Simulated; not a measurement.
# Ta2S4Sn2, r2SCAN: a self-consistent calculation at fixed positions

Program: an electronic-structure code (development build), plane waves with its own PAW datasets. The cell is strained, with displaced atoms. It was generated, and needn't be a real material.

## Input

Lengths are in Å, energies in eV and positions fractional. Keys for the starting density, mixing and convergence are left out.

```yaml
crystal:
  lattice:
    - [1.683798, 2.885247, -0.003486]
    - [-1.687679, 2.887488, 0.060213]
    - [-0.33607, 0.172796, 17.661547]
  atoms:
    - { symbol: Ta, position: [0.314196, 0.336337, 0.266796] }
    - { symbol: Ta, position: [0.68903, 0.719171, 0.748283] }
    - { symbol: S, position: [0.054177, 0.978878, 0.163162] }
    - { symbol: S, position: [0.98874, 0.970335, 0.63982] }
    - { symbol: S, position: [0.927008, 0.087042, 0.338884] }
    - { symbol: S, position: [0.055637, 0.01221, 0.841708] }
    - { symbol: Sn, position: [0.997727, 0.972633, 0.998724] }
    - { symbol: Sn, position: [0.039292, 0.022365, 0.518104] }
kpoints:
  mp_grid: { grid: [6, 6, 1], shift: [0.5, 0.0, 0.5] }
magnetization:
  spin_polarized: false
scf:
  occupations: { method: fermi_dirac }
  lower_state_search: "off"
hamiltonian:
  pseudopotentials: { kind: paw }
  xc: r2scan
basis:
  ecutwfc: 500
```

## Result

- Free energy: -35593.1589 eV per cell, -4449.1449 eV per atom (its zero depends on the PAW datasets)
- Energy extrapolated to zero smearing: -35593.1167 eV per cell
- Valence electrons: 78
- k-points at the start of the run: 18
- Spin: not polarised

Electrons near each atom are the smooth valence density's integral over a sphere (radii in Å: Ta 1.40, S 1.32, Sn 1.40). The spheres may overlap, only waves up to 11 Å⁻¹ are summed, and the values aren't ionic charges.

| Atom | Electrons |
|---|---|
| Ta 1 | 11.52 |
| Ta 2 | 11.03 |
| S 3 | 5.33 |
| S 4 | 5.64 |
| S 5 | 5.86 |
| S 6 | 5.45 |
| Sn 7 | 12.06 |
| Sn 8 | 12.38 |

Long-wave Fourier components of the smooth valence density, as the integral over the cell of the density times exp(-iG·r), in electrons:

| h k l | d, Å | Re | Im |
|---|---|---|---|
| 0 0 1 | 17.649 | -1.99 | 1.17 |
| 0 0 2 | 8.825 | -6.01 | -0.82 |
| 0 0 3 | 5.883 | 3.67 | 5.99 |
| 0 0 4 | 4.412 | 26.0 | -9.04 |
| 0 0 5 | 3.530 | -0.71 | 6.09 |
| 0 0 6 | 2.942 | 11.7 | 0.16 |
| 0 1 0 | 2.911 | 20.5 | 0.23 |
| 1 0 0 | 2.909 | 20.0 | -2.24 |
| 0 1 1 | 2.892 | -12.1 | 6.38 |
| 1 1 0 | 2.886 | 15.5 | -0.87 |
| 1 0 -1 | 2.881 | 10.6 | 0.03 |
| 1 0 1 | 2.860 | -10.1 | 2.01 |
| 1 1 1 | 2.857 | 8.80 | 1.65 |
| 0 1 -1 | 2.853 | 12.3 | 0.45 |

This state isn't known to be the ground state.
